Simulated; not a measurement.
# Br3NLi6, HSE06: a self-consistent calculation at fixed positions

Program: an electronic-structure code (development build), plane waves with its own PAW datasets. The cell is strained, with displaced atoms. It was generated, and needn't be a real material.

## Input

Lengths are in Å, energies in eV and positions fractional. Keys for the starting density, mixing and convergence are left out.

```yaml
crystal:
  lattice:
    - [0.021756, 4.404668, 4.376861]
    - [4.414023, 0.041328, 4.357289]
    - [4.4575, 4.428573, -0.00215]
  atoms:
    - { symbol: Br, position: [0.000803, 0.001281, 0.993848] }
    - { symbol: Br, position: [0.755237, 0.755295, 0.741562] }
    - { symbol: Br, position: [0.247516, 0.250808, 0.256623] }
    - { symbol: "N", position: [0.494001, 0.507307, 0.492571] }
    - { symbol: Li, position: [0.317759, 0.685646, 0.317826] }
    - { symbol: Li, position: [0.309779, 0.691415, 0.682014] }
    - { symbol: Li, position: [0.681623, 0.316333, 0.674335] }
    - { symbol: Li, position: [0.676331, 0.313532, 0.316167] }
    - { symbol: Li, position: [0.317225, 0.314296, 0.683626] }
    - { symbol: Li, position: [0.681408, 0.674566, 0.316603] }
kpoints:
  mp_grid: { grid: [2, 2, 2], shift: [0, 0, 0] }
magnetization:
  spin_polarized: false
scf:
  occupations: { method: fermi_dirac, width: 0.1157 }
hamiltonian:
  pseudopotentials: { kind: paw }
  xc: hse06
basis:
  ecutwfc: 420
```

## Result

The hybrid ran on the mesh above. Its free energy and density were then corrected to a 4×4×4 mesh, by adding the change that a PBE run showed between the two meshes.

- Free energy: -9975.1934 eV per cell, -997.5193 eV per atom (its zero depends on the PAW datasets)
- Valence electrons: 44
- k-points at the start of the run: 8
- Spin: not polarised

Electrons near each atom are the smooth valence density's integral over a sphere (radii in Å: Br 1.40, N 1.02, Li 1.40). The spheres may overlap, only waves up to 11 Å⁻¹ are summed, and the values aren't ionic charges.

| Atom | Electrons |
|---|---|
| Br 1 | 6.13 |
| Br 2 | 6.09 |
| Br 3 | 6.09 |
| N 4 | 5.38 |
| Li 5 | 4.14 |
| Li 6 | 3.69 |
| Li 7 | 3.82 |
| Li 8 | 3.75 |
| Li 9 | 3.85 |
| Li 10 | 4.11 |

Long-wave Fourier components of the smooth valence density, as its integral over the cell times exp(-iG·r), in electrons:

| h k l | d, Å | Re | Im |
|---|---|---|---|
| 0 0 1 | 5.103 | -6.04 | -0.09 |
| 1 1 1 | 5.099 | -5.48 | -0.24 |
| 1 0 0 | 5.066 | -5.20 | -0.32 |
| 0 1 0 | 5.036 | -5.14 | 0.16 |
| 0 1 1 | 4.425 | 5.82 | 0.55 |
| 1 0 1 | 4.396 | 6.04 | 0.76 |
| 1 1 0 | 4.368 | 6.03 | 0.15 |
| 1 1 2 | 3.142 | 12.4 | 0.39 |
| 1 0 -1 | 3.116 | 12.1 | -0.46 |
| 2 1 1 | 3.105 | 12.3 | 0.31 |
| 1 2 1 | 3.101 | 12.0 | -0.40 |
| 1 -1 0 | 3.095 | 11.9 | 0.12 |
| 0 1 -1 | 3.092 | 12.0 | -0.76 |
| 0 1 2 | 2.677 | -0.59 | -0.15 |

This state isn't known to be the ground state.
